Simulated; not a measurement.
# O3VLa, LDA +U with spin-orbit coupling: a self-consistent calculation at fixed positions

Program: an electronic-structure code (development build), plane waves with its own PAW datasets. The cell is a known structure type with other elements put in, then strained and with its atoms displaced. It was generated, and needn't be a real material.

## Input

Lengths are in Å, energies in eV and positions fractional. Keys for the starting density, mixing and convergence are left out.

```yaml
crystal:
  lattice:
    - [4.026687, 0.017392, 0.006309]
    - [0.017392, 3.994931, -0.048049]
    - [0.006309, -0.048049, 3.848663]
  atoms:
    - { symbol: O, position: [0.513862, 0.514456, 0.00347] }
    - { symbol: O, position: [0.984847, 0.508914, 0.454917] }
    - { symbol: O, position: [0.501109, 0.998901, 0.46697] }
    - { symbol: V, position: [0.496944, 0.504871, 0.515187], spin: 2, spin_axis: [-0.32158, -0.94519, -0.05662] }
    - { symbol: La, position: [0.019431, 0.965755, 0.035473] }
kpoints:
  mp_grid: { grid: [5, 5, 5], shift: [0.5, 0.0, 0.5] }
magnetization:
  noncollinear: true
  spin_orbit: true
scf:
  occupations: { method: gaussian, width: 0.0287 }
hamiltonian:
  pseudopotentials: { kind: paw_fr }
  xc: lda
  hubbard:
    projectors: all-electron-ortho-atomic
    sites: [{ species: V, l: d, u_eff: 4.32 }]
basis:
  ecutwfc: 420
```

## Result

- Free energy: -10611.3729 eV per cell, -2122.2746 eV per atom (its zero depends on the PAW datasets)
- Energy extrapolated to zero smearing: -10611.3729 eV per cell
- Valence electrons: 42
- k-points at the start of the run: 125
- Spin: spinor wavefunctions
- Total spin moment of the cell: about (0.1, -0.2, -2.0) μB

Electrons near each atom are the smooth valence density's integral over a sphere (radii in Å: O 0.95, V 1.40, La 1.40). The spheres may overlap, only waves up to 11 Å⁻¹ are summed, and the values aren't ionic charges. The spin moments are the program's own, under a smooth weight round each atom that overlaps its neighbours', so an atom can show some of a neighbour's spin and they needn't add up to the total.

| Atom | Electrons | Spin moment (x, y, z), μB |
|---|---|---|
| O 1 | 5.74 | 0.01, -0.02, -0.19 |
| O 2 | 5.70 | 0.01, -0.02, -0.18 |
| O 3 | 5.70 | 0.01, -0.02, -0.17 |
| V 4 | 13.11 | 0.10, -0.21, -1.63 |
| La 5 | 8.12 | 0.00, 0.00, -0.03 |

Eigenvalues of the Hubbard occupation matrices (spin and orbital together):

- V 4 3d: 0.07 0.09 0.10 0.14 0.20 0.23 0.24 0.27 0.97 0.98

Long-wave Fourier components of the smooth valence density, as its integral over the cell times exp(-iG·r), in electrons:

| h k l | d, Å | Re | Im |
|---|---|---|---|
| 1 0 0 | 4.027 | -9.07 | 0.06 |
| 0 1 0 | 3.994 | -9.14 | 2.38 |
| 0 0 1 | 3.848 | -8.83 | -2.97 |
| 1 1 0 | 2.848 | 7.16 | -0.69 |
| 1 -1 0 | 2.823 | 6.96 | -1.39 |
| 0 1 -1 | 2.806 | 6.61 | 1.77 |
| 1 0 1 | 2.787 | 7.05 | -2.08 |
| 1 0 -1 | 2.777 | 6.92 | 1.44 |
| 0 1 1 | 2.738 | 6.82 | -0.48 |
| 1 1 -1 | 2.306 | 6.15 | -2.05 |
| 1 -1 1 | 2.298 | 5.70 | 1.27 |
| 1 1 1 | 2.273 | 5.98 | 1.59 |
| 1 -1 -1 | 2.255 | 6.15 | -2.35 |
| 2 0 0 | 2.013 | 16.1 | -0.12 |

This state isn't known to be the ground state.
